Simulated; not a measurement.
# Sr2N, LDA: a self-consistent calculation at fixed positions

Program: an electronic-structure code (development build), plane waves with its own PAW datasets. The cell matches entry 1535927 of the Crystallography Open Database, at 1.030 times its volume per atom.

## Input

Lengths are in Å, energies in eV and positions fractional. Keys for the starting density, mixing and convergence are left out.

```yaml
crystal:
  lattice:
    - [1.89960551, 1.09673413, 6.5939063]
    - [-1.89960551, 1.09673413, 6.5939063]
    - [0.0, -2.19347836, 6.5939063]
  atoms:
    - { symbol: Sr, position: [0.2639, 0.2639, 0.2639] }
    - { symbol: Sr, position: [0.7361, 0.7361, 0.7361] }
    - { symbol: "N", position: [0.0, 0.0, 0.0] }
kpoints:
  mp_grid: { grid: [6, 6, 6], shift: [0.5, 0.5, 0.5] }
magnetization:
  spin_polarized: false
scf:
  occupations: { method: fermi_dirac }
  lower_state_search: "off"
hamiltonian:
  pseudopotentials: { kind: paw }
  xc: lda
basis:
  ecutwfc: 420
```

## Result

- Free energy: -7264.5347 eV per cell, -2421.5116 eV per atom (its zero depends on the PAW datasets)
- Energy extrapolated to zero smearing: -7264.5204 eV per cell
- Valence electrons: 25
- k-points at the start of the run: 28
- Spin: not polarised

Electrons near each atom are the smooth valence density's integral over a sphere (radii in Å: Sr 1.40, N 1.02). The spheres may overlap, only waves up to 11 Å⁻¹ are summed, and the values aren't ionic charges.

| Atom | Electrons |
|---|---|
| Sr 1 | 8.14 |
| Sr 2 | 8.14 |
| N 3 | 4.67 |

Long-wave Fourier components of the smooth valence density, as its integral over the cell times exp(-iG·r), in electrons:

| h k l | d, Å | Re | Im |
|---|---|---|---|
| 1 1 1 | 6.594 | 9.13 | 0.00 |
| 2 2 2 | 3.297 | -5.01 | 0.00 |
| 0 1 0 | 3.246 | 2.96 | 0.00 |
| 1 0 0 | 3.246 | 2.96 | 0.00 |
| 0 0 1 | 3.246 | 2.96 | 0.00 |
| 0 1 1 | 3.122 | -5.95 | 0.00 |
| 1 0 1 | 3.122 | -5.95 | 0.00 |
| 1 1 0 | 3.122 | -5.95 | 0.00 |
| 1 2 1 | 2.739 | 11.1 | 0.00 |
| 2 1 1 | 2.739 | 11.1 | 0.00 |
| 1 1 2 | 2.739 | 11.1 | 0.00 |
| 1 2 2 | 2.530 | -0.24 | 0.00 |
| 2 2 1 | 2.530 | -0.24 | 0.00 |
| 2 1 2 | 2.530 | -0.24 | 0.00 |

This state isn't known to be the ground state.
